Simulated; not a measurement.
# B3C2Y2, r2SCAN +U: a self-consistent calculation at fixed positions

Program: an electronic-structure code (development build), plane waves with its own PAW datasets. The cell is strained, with displaced atoms. It was generated, and needn't be a real material.

## Input

Lengths are in Å, energies in eV and positions fractional. Keys for the starting density, mixing and convergence are left out.

```yaml
crystal:
  lattice:
    - [3.386829, -0.045321, 0.025804]
    - [1.785022, -6.643068, 0.086833]
    - [-0.027517, 0.039004, -3.618406]
  atoms:
    - { symbol: B, position: [0.015344, 0.022452, 0.00056] }
    - { symbol: C, position: [0.10588, 0.796898, 0.955669] }
    - { symbol: C, position: [0.864165, 0.208818, 0.04071] }
    - { symbol: B, position: [0.198053, 0.578012, 0.974633] }
    - { symbol: B, position: [0.768329, 0.434624, 0.988848] }
    - { symbol: "Y", position: [0.369537, 0.268593, 0.445688] }
    - { symbol: "Y", position: [0.612766, 0.730833, 0.469935] }
kpoints:
  mp_grid: { grid: [6, 3, 5], shift: [0.0, 0.5, 0.0] }
magnetization:
  spin_polarized: false
scf:
  occupations: { method: fermi_dirac }
  lower_state_search: "off"
hamiltonian:
  pseudopotentials: { kind: paw }
  xc: r2scan
  hubbard:
    projectors: all-electron-ortho-atomic
    sites: [{ species: C, l: p, u_eff: 2.91 }]
total_charge: 2
basis:
  ecutwfc: 500
```

## Result

- Free energy: -8714.2983 eV per cell, -1244.8998 eV per atom (its zero depends on the PAW datasets)
- Energy extrapolated to zero smearing: -8714.2606 eV per cell
- Valence electrons: 37
- k-points at the start of the run: 46
- Spin: not polarised

Electrons near each atom are the smooth valence density's integral over a sphere (radii in Å: B 1.15, C 1.06, Y 1.40). The spheres may overlap, only waves up to 11 Å⁻¹ are summed, and the values aren't ionic charges.

| Atom | Electrons |
|---|---|
| B 1 | 3.93 |
| C 2 | 4.20 |
| C 3 | 4.57 |
| B 4 | 3.30 |
| B 5 | 3.18 |
| Y 6 | 8.89 |
| Y 7 | 8.82 |

Eigenvalues of the Hubbard occupation matrices (for one spin):

- C 2 2p: 0.53 0.54 0.59
- C 3 2p: 0.53 0.56 0.62

Long-wave Fourier components of the smooth valence density, as its integral over the cell times exp(-iG·r), in electrons:

| h k l | d, Å | Re | Im |
|---|---|---|---|
| 0 1 0 | 6.617 | -2.34 | -0.22 |
| 0 0 1 | 3.617 | -1.31 | -2.89 |
| 0 2 0 | 3.309 | -12.6 | -0.56 |
| 1 1 0 | 3.301 | -0.07 | -0.39 |
| 1 0 0 | 3.259 | -2.22 | -0.09 |
| 0 1 -1 | 3.203 | 3.80 | -0.52 |
| 0 1 1 | 3.146 | -0.67 | -0.30 |
| 1 2 0 | 2.721 | 6.65 | -0.10 |
| 1 -1 0 | 2.651 | 4.85 | 0.14 |
| 0 2 -1 | 2.468 | 6.98 | -2.52 |
| 1 1 -1 | 2.463 | 9.38 | -0.84 |
| 1 0 -1 | 2.432 | 9.12 | -1.13 |
| 0 2 1 | 2.416 | 6.01 | 1.82 |
| 1 1 1 | 2.415 | 8.67 | 1.66 |

This state isn't known to be the ground state.
